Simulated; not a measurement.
# In5IrK, r2SCAN: a self-consistent calculation at fixed positions

Program: an electronic-structure code (development build), plane waves with its own PAW datasets. The cell is a known structure type with other elements put in, at an estimated volume. It was generated, and needn't be a real material.

## Input

Lengths are in Å, energies in eV and positions fractional. Keys for the starting density, mixing and convergence are left out.

```yaml
crystal:
  lattice:
    - [4.759712, 0.0, 0.0]
    - [0.0, 4.759712, 0.0]
    - [0.0, 0.0, 7.626606]
  atoms:
    - { symbol: In, position: [0.5, 0.5, 0.0] }
    - { symbol: Ir, position: [0.0, 0.0, 0.5] }
    - { symbol: In, position: [0.5, 0.0, 0.29974] }
    - { symbol: In, position: [0.0, 0.5, 0.29974] }
    - { symbol: In, position: [0.5, 0.0, 0.70026] }
    - { symbol: In, position: [0.0, 0.5, 0.70026] }
    - { symbol: K, position: [0.0, 0.0, 0.0] }
kpoints:
  mp_grid: { grid: [4, 4, 3], shift: [0.5, 0.5, 0.0] }
magnetization:
  spin_polarized: false
scf:
  occupations: { method: fermi_dirac }
  lower_state_search: "off"
hamiltonian:
  pseudopotentials: { kind: paw }
  xc: r2scan
basis:
  ecutwfc: 500
```

## Result

- Free energy: -41551.6170 eV per cell, -5935.9453 eV per atom (its zero depends on the PAW datasets)
- Energy extrapolated to zero smearing: -41551.5865 eV per cell
- Valence electrons: 91
- k-points at the start of the run: 6
- Spin: not polarised

Electrons near each atom are the smooth valence density's integral over a sphere (radii in Å: In 1.40, Ir 1.40, K 1.40). The spheres may overlap, only waves up to 11 Å⁻¹ are summed, and the values aren't ionic charges.

| Atom | Electrons |
|---|---|
| In 1 | 11.42 |
| Ir 2 | 15.95 |
| In 3 | 11.43 |
| In 4 | 11.43 |
| In 5 | 11.43 |
| In 6 | 11.43 |
| K 7 | 7.98 |

Long-wave Fourier components of the smooth valence density, as its integral over the cell times exp(-iG·r), in electrons:

| h k l | d, Å | Re | Im |
|---|---|---|---|
| 0 0 1 | 7.627 | -10.3 | 0.00 |
| 0 1 0 | 4.760 | 10.4 | 0.00 |
| 1 0 0 | 4.760 | 10.4 | 0.00 |
| 0 1 1 | 4.038 | -15.8 | 0.00 |
| 0 1 -1 | 4.038 | -15.8 | 0.00 |
| 1 0 1 | 4.038 | -15.8 | 0.00 |
| 1 0 -1 | 4.038 | -15.8 | 0.00 |
| 0 0 2 | 3.813 | -2.04 | 0.00 |
| 1 1 0 | 3.366 | -8.25 | 0.00 |
| 1 -1 0 | 3.366 | -8.25 | 0.00 |
| 1 1 1 | 3.079 | 12.1 | 0.00 |
| 1 1 -1 | 3.079 | 12.1 | 0.00 |
| 1 -1 1 | 3.079 | 12.1 | 0.00 |
| 1 -1 -1 | 3.079 | 12.1 | 0.00 |

This state isn't known to be the ground state.
